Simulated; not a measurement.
# Cr2S2, r2SCAN: a self-consistent calculation at fixed positions

Program: an electronic-structure code (development build), plane waves with its own PAW datasets. The cell is a known structure type with other elements put in, at an estimated volume. It was generated, and needn't be a real material.

## Input

Lengths are in Å, energies in eV and positions fractional. Keys for the starting density, mixing and convergence are left out.

```yaml
crystal:
  lattice:
    - [5.25792003, 2.62896002, 2.62896002]
    - [2.62896002, 5.25792003, 2.62896002]
    - [2.62896002, 2.62896002, 5.25792003]
  atoms:
    - { symbol: Cr, position: [0.0, 0.0, 0.0], spin: 4.0 }
    - { symbol: Cr, position: [0.5, 0.5, 0.5], spin: 4.0 }
    - { symbol: S, position: [0.25, 0.25, 0.25] }
    - { symbol: S, position: [0.75, 0.75, 0.75] }
kpoints:
  mp_grid: { grid: [6, 6, 6], shift: [0.5, 0.5, 0.5] }
magnetization:
  spin_polarized: true
scf:
  occupations: { method: fermi_dirac, width: 0.0304 }
hamiltonian:
  pseudopotentials: { kind: paw }
  xc: r2scan
basis:
  ecutwfc: 500
```

## Result

- Free energy: -8580.3172 eV per cell, -2145.0793 eV per atom (its zero depends on the PAW datasets)
- Energy extrapolated to zero smearing: -8580.3145 eV per cell
- Valence electrons: 40
- k-points at the start of the run: 28
- Spin: collinear
- Total spin moment of the cell: about 8.0 μB

Electrons near each atom are the smooth valence density's integral over a sphere (radii in Å: Cr 1.40, S 1.32). The spheres may overlap, only waves up to 11 Å⁻¹ are summed, and the values aren't ionic charges. The spin moments are the program's own, from other spheres that don't overlap.

| Atom | Electrons | Spin moment, μB |
|---|---|---|
| Cr 1 | 12.91 | 3.67 |
| Cr 2 | 12.91 | 3.67 |
| S 3 | 5.41 | -0.08 |
| S 4 | 5.41 | -0.08 |

Long-wave Fourier components of the smooth valence density, as the integral over the cell of the density times exp(-iG·r), in electrons:

| h k l | d, Å | Re | Im |
|---|---|---|---|
| 2 2 2 | 3.036 | 13.5 | 0.00 |
| 0 1 1 | 3.036 | 13.5 | 0.00 |
| 1 0 1 | 3.036 | 13.5 | 0.00 |
| 1 1 0 | 3.036 | 13.5 | 0.00 |
| 1 1 2 | 2.629 | 21.2 | 0.00 |
| 1 2 1 | 2.629 | 21.2 | 0.00 |
| 2 1 1 | 2.629 | 21.2 | 0.00 |
| 2 3 3 | 1.859 | 13.4 | 0.00 |
| 3 2 3 | 1.859 | 13.4 | 0.00 |
| 3 3 2 | 1.859 | 13.4 | 0.00 |
| 0 1 -1 | 1.859 | 13.4 | 0.00 |
| 1 0 -1 | 1.859 | 13.4 | 0.00 |
| 1 -1 0 | 1.859 | 13.4 | 0.00 |
| 3 3 4 | 1.585 | 9.93 | 0.00 |

This state isn't known to be the ground state.
